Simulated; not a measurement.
# SrMg, r2SCAN: a self-consistent calculation at fixed positions

Program: an electronic-structure code (development build), plane waves with its own PAW datasets. The cell is a known structure type with other elements put in, at an estimated volume. It was generated, and needn't be a real material.

## Input

Lengths are in Å, energies in eV and positions fractional. Keys for the starting density, mixing and convergence are left out.

```yaml
crystal:
  lattice:
    - [0.0, 2.801258, 2.801258]
    - [2.801258, 0.0, 2.801258]
    - [2.801258, 2.801258, 0.0]
  atoms:
    - { symbol: Sr, position: [0.0, 0.0, 0.0] }
    - { symbol: Mg, position: [0.5, 0.5, 0.5] }
kpoints:
  mp_grid: { grid: [6, 6, 6], shift: [0.0, 0.0, 0.0] }
magnetization:
  spin_polarized: false
scf:
  occupations: { method: fermi_dirac }
  lower_state_search: "off"
hamiltonian:
  pseudopotentials: { kind: paw }
  xc: r2scan
basis:
  ecutwfc: 500
```

## Result

- Free energy: -5478.2329 eV per cell, -2739.1164 eV per atom (its zero depends on the PAW datasets)
- Energy extrapolated to zero smearing: -5478.1885 eV per cell
- Valence electrons: 20
- k-points at the start of the run: 16
- Spin: not polarised

Electrons near each atom are the smooth valence density's integral over a sphere (radii in Å: Sr 1.40, Mg 1.40). The spheres may overlap, only waves up to 11 Å⁻¹ are summed, and the values aren't ionic charges.

| Atom | Electrons |
|---|---|
| Sr 1 | 8.37 |
| Mg 2 | 9.21 |

Long-wave Fourier components of the smooth valence density, as its integral over the cell times exp(-iG·r), in electrons:

| h k l | d, Å | Re | Im |
|---|---|---|---|
| 0 0 1 | 3.235 | -2.28 | 0.00 |
| 0 1 0 | 3.235 | -2.28 | 0.00 |
| 1 0 0 | 3.235 | -2.28 | 0.00 |
| 1 1 1 | 3.235 | -2.28 | 0.00 |
| 0 1 1 | 2.801 | 11.0 | 0.00 |
| 1 0 1 | 2.801 | 11.0 | 0.00 |
| 1 1 0 | 2.801 | 11.0 | 0.00 |
| 0 1 -1 | 1.981 | 8.02 | 0.00 |
| 1 0 -1 | 1.981 | 8.02 | 0.00 |
| 1 1 2 | 1.981 | 8.02 | 0.00 |
| 1 -1 0 | 1.981 | 8.02 | 0.00 |
| 1 2 1 | 1.981 | 8.02 | 0.00 |
| 2 1 1 | 1.981 | 8.02 | 0.00 |
| 0 1 2 | 1.689 | -3.73 | 0.00 |

This state isn't known to be the ground state.
